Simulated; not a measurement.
# ReHg6, PBE with spin-orbit coupling: a self-consistent calculation at fixed positions

Program: an electronic-structure code (development build), plane waves with its own PAW datasets. The cell is a known structure type with other elements put in, at an estimated volume. It was generated, and needn't be a real material.

## Input

Lengths are in Å, energies in eV and positions fractional. Keys for the starting density, mixing and convergence are left out.

```yaml
crystal:
  lattice:
    - [3.00840682, 5.21071037, 0.0]
    - [-3.00840682, 5.21071037, 0.0]
    - [-3.00840682, 1.73690048, 5.49498748]
  atoms:
    - { symbol: Re, position: [0.0, 0.0, 0.0], spin: 2, spin_axis: [-0.46276, 0.26718, 0.84526] }
    - { symbol: Hg, position: [0.375, 0.84, 0.24] }
    - { symbol: Hg, position: [0.785, 0.135, 0.24] }
    - { symbol: Hg, position: [0.08, 0.545, 0.24] }
    - { symbol: Hg, position: [0.625, 0.16, 0.76] }
    - { symbol: Hg, position: [0.215, 0.865, 0.76] }
    - { symbol: Hg, position: [0.92, 0.455, 0.76] }
kpoints:
  mp_grid: { grid: [4, 4, 4], shift: [0.0, 0.0, 0.0] }
magnetization:
  noncollinear: true
  spin_orbit: true
scf:
  occupations: { method: fermi_dirac }
hamiltonian:
  pseudopotentials: { kind: paw_fr }
  xc: pbe
basis:
  ecutwfc: 420
```

## Result

- Free energy: -94004.5232 eV per cell, -13429.2176 eV per atom (its zero depends on the PAW datasets)
- Energy extrapolated to zero smearing: -94004.4714 eV per cell
- Valence electrons: 135
- k-points at the start of the run: 36
- Spin: spinor wavefunctions, with every site's spin moment under 0.01 μB

Electrons near each atom are the smooth valence density's integral over a sphere (radii in Å: Re 1.40, Hg 1.40). The spheres may overlap, only waves up to 11 Å⁻¹ are summed, and the values aren't ionic charges.

| Atom | Electrons |
|---|---|
| Re 1 | 15.85 |
| Hg 2 | 18.92 |
| Hg 3 | 18.92 |
| Hg 4 | 18.92 |
| Hg 5 | 18.92 |
| Hg 6 | 18.92 |
| Hg 7 | 18.92 |

Long-wave Fourier components of the smooth valence density, as its integral over the cell times exp(-iG·r), in electrons:

| h k l | d, Å | Re | Im |
|---|---|---|---|
| 0 0 1 | 5.495 | 19.0 | 0.00 |
| 0 1 1 | 4.968 | 24.8 | 0.00 |
| 1 0 0 | 4.968 | 24.8 | 0.00 |
| 1 1 0 | 4.968 | 24.8 | 0.00 |
| 0 1 0 | 4.404 | 18.8 | 0.00 |
| 1 0 -1 | 4.404 | 18.8 | 0.00 |
| 1 1 1 | 4.404 | 18.8 | 0.00 |
| 1 1 -1 | 3.232 | 3.90 | 0.00 |
| 0 1 2 | 3.232 | 3.90 | 0.00 |
| 1 0 1 | 3.232 | 3.90 | 0.00 |
| 1 -1 -1 | 3.008 | -26.7 | 0.00 |
| 1 2 1 | 3.008 | -26.7 | 0.00 |
| 2 1 0 | 3.008 | -26.7 | 0.00 |
| 0 1 -1 | 2.786 | -0.84 | 0.00 |

This state isn't known to be the ground state.
